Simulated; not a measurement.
# Co2F6, r2SCAN: a self-consistent calculation at fixed positions

Program: an electronic-structure code (development build), plane waves with its own PAW datasets. The cell is strained, with displaced atoms. It was generated, and needn't be a real material.

## Input

Lengths are in Å, energies in eV and positions fractional. Keys for the starting density, mixing and convergence are left out.

```yaml
crystal:
  lattice:
    - [5.104766, -0.027369, -0.043103]
    - [-2.345213, 4.512495, -0.029233]
    - [-2.364176, 1.554288, 4.075587]
  atoms:
    - { symbol: Co, position: [0.995001, 0.987011, 0.004588], spin: 3.0 }
    - { symbol: Co, position: [0.500685, 0.504049, 0.514043], spin: -3.0 }
    - { symbol: F, position: [0.7498, 0.65534, 0.256389] }
    - { symbol: F, position: [0.750311, 0.841646, 0.652256] }
    - { symbol: F, position: [0.745507, 0.24453, 0.854586] }
    - { symbol: F, position: [0.260434, 0.352357, 0.756925] }
    - { symbol: F, position: [0.254263, 0.15651, 0.347717] }
    - { symbol: F, position: [0.236842, 0.74745, 0.137576] }
kpoints:
  mp_grid: { grid: [4, 4, 5], shift: [0.5, 0.5, 0.5] }
magnetization:
  spin_polarized: true
scf:
  occupations: { method: fermi_dirac }
hamiltonian:
  pseudopotentials: { kind: paw }
  xc: r2scan
basis:
  ecutwfc: 500
```

## Result

- Free energy: -15121.2342 eV per cell, -1890.1543 eV per atom (its zero depends on the PAW datasets)
- Energy extrapolated to zero smearing: -15121.2292 eV per cell
- Valence electrons: 76
- k-points at the start of the run: 40
- Spin: collinear
- Total spin moment of the cell: about 0.0 μB

Electrons near each atom are the smooth valence density's integral over a sphere (radii in Å: Co 1.39, F 0.96). The spheres may overlap, only waves up to 11 Å⁻¹ are summed, and the values aren't ionic charges. The spin moments are the program's own, from other spheres that don't overlap.

| Atom | Electrons | Spin moment, μB |
|---|---|---|
| Co 1 | 17.49 | 2.96 |
| Co 2 | 17.64 | -2.94 |
| F 3 | 6.78 | -0.02 |
| F 4 | 6.81 | 0.00 |
| F 5 | 6.78 | 0.02 |
| F 6 | 6.79 | -0.10 |
| F 7 | 6.76 | 0.03 |
| F 8 | 6.79 | 0.07 |

Long-wave Fourier components of the smooth valence density, as the integral over the cell of the density times exp(-iG·r), in electrons:

| h k l | d, Å | Re | Im |
|---|---|---|---|
| 1 0 0 | 4.261 | -0.26 | 0.53 |
| 0 1 0 | 4.224 | -0.29 | 1.69 |
| 1 -1 -1 | 4.084 | -0.74 | -1.56 |
| 0 0 1 | 4.072 | 0.71 | 0.98 |
| 0 1 1 | 3.622 | 33.3 | -1.05 |
| 1 0 -1 | 3.601 | 33.6 | 1.96 |
| 1 -1 0 | 3.580 | 34.1 | -1.04 |
| 1 1 0 | 2.633 | 16.3 | 2.29 |
| 1 0 1 | 2.551 | 16.6 | -2.24 |
| 2 -1 -1 | 2.550 | 15.8 | 0.45 |
| 1 -2 -1 | 2.541 | 9.45 | 0.91 |
| 0 1 -1 | 2.528 | 10.2 | 1.82 |
| 1 -1 -2 | 2.481 | 8.32 | 1.78 |
| 1 1 1 | 2.221 | 0.74 | 3.20 |

This state isn't known to be the ground state.
